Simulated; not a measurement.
# Zn4Te4, PBE: a self-consistent calculation at fixed positions

Program: an electronic-structure code (development build), plane waves with its own PAW datasets. The cell is strained, with displaced atoms. It was generated, and needn't be a real material.

## Input

Lengths are in Å, energies in eV and positions fractional. Keys for the starting density, mixing and convergence are left out.

```yaml
crystal:
  lattice:
    - [-2.776256, 6.091949, 3.149788]
    - [2.947986, -2.82817, 6.035697]
    - [2.933439, 3.062377, 0.124377]
  atoms:
    - { symbol: Zn, position: [0.993284, 0.991942, 0.01656] }
    - { symbol: Zn, position: [0.974014, 0.493433, 0.512395] }
    - { symbol: Zn, position: [0.478622, 0.751188, 0.728093] }
    - { symbol: Zn, position: [0.480134, 0.251835, 0.267912] }
    - { symbol: Te, position: [0.116929, 0.192776, 0.448382] }
    - { symbol: Te, position: [0.117663, 0.675095, 0.960345] }
    - { symbol: Te, position: [0.632487, 0.937117, 0.198736] }
    - { symbol: Te, position: [0.644527, 0.430308, 0.658478] }
kpoints:
  mp_grid: { grid: [3, 3, 5], shift: [0.0, 0.0, 0.5] }
magnetization:
  spin_polarized: false
scf:
  occupations: { method: fermi_dirac }
  lower_state_search: "off"
hamiltonian:
  pseudopotentials: { kind: paw }
  xc: pbe
basis:
  ecutwfc: 420
```

## Result

- Free energy: -41198.3190 eV per cell, -5149.7899 eV per atom (its zero depends on the PAW datasets)
- Energy extrapolated to zero smearing: -41198.3190 eV per cell
- Valence electrons: 112
- k-points at the start of the run: 23
- Spin: not polarised

Electrons near each atom are the smooth valence density's integral over a sphere (radii in Å: Zn 1.40, Te 1.40). The spheres may overlap, only waves up to 11 Å⁻¹ are summed, and the values aren't ionic charges.

| Atom | Electrons |
|---|---|
| Zn 1 | 11.40 |
| Zn 2 | 11.67 |
| Zn 3 | 11.37 |
| Zn 4 | 11.33 |
| Te 5 | 14.30 |
| Te 6 | 14.31 |
| Te 7 | 14.29 |
| Te 8 | 14.33 |

Long-wave Fourier components of the smooth valence density, as the integral over the cell of the density times exp(-iG·r), in electrons:

| h k l | d, Å | Re | Im |
|---|---|---|---|
| 0 1 0 | 7.219 | -1.25 | -1.10 |
| 1 0 0 | 6.874 | 2.73 | 2.05 |
| 1 -1 0 | 5.354 | -2.10 | -0.41 |
| 1 1 0 | 4.672 | -1.15 | -1.05 |
| 1 0 1 | 4.124 | 3.99 | -2.77 |
| 0 0 1 | 3.969 | -4.79 | -2.38 |
| 0 2 0 | 3.610 | -0.04 | 2.17 |
| 1 -1 1 | 3.594 | -0.02 | -2.89 |
| 0 1 1 | 3.585 | 2.45 | 1.74 |
| 1 1 1 | 3.568 | 37.2 | 46.4 |
| 2 0 0 | 3.437 | 33.4 | -33.3 |
| 1 -2 0 | 3.390 | 38.2 | 44.0 |
| 0 1 -1 | 3.379 | 33.5 | 43.1 |
| 2 -1 0 | 3.280 | 2.50 | -2.08 |

This state isn't known to be the ground state.
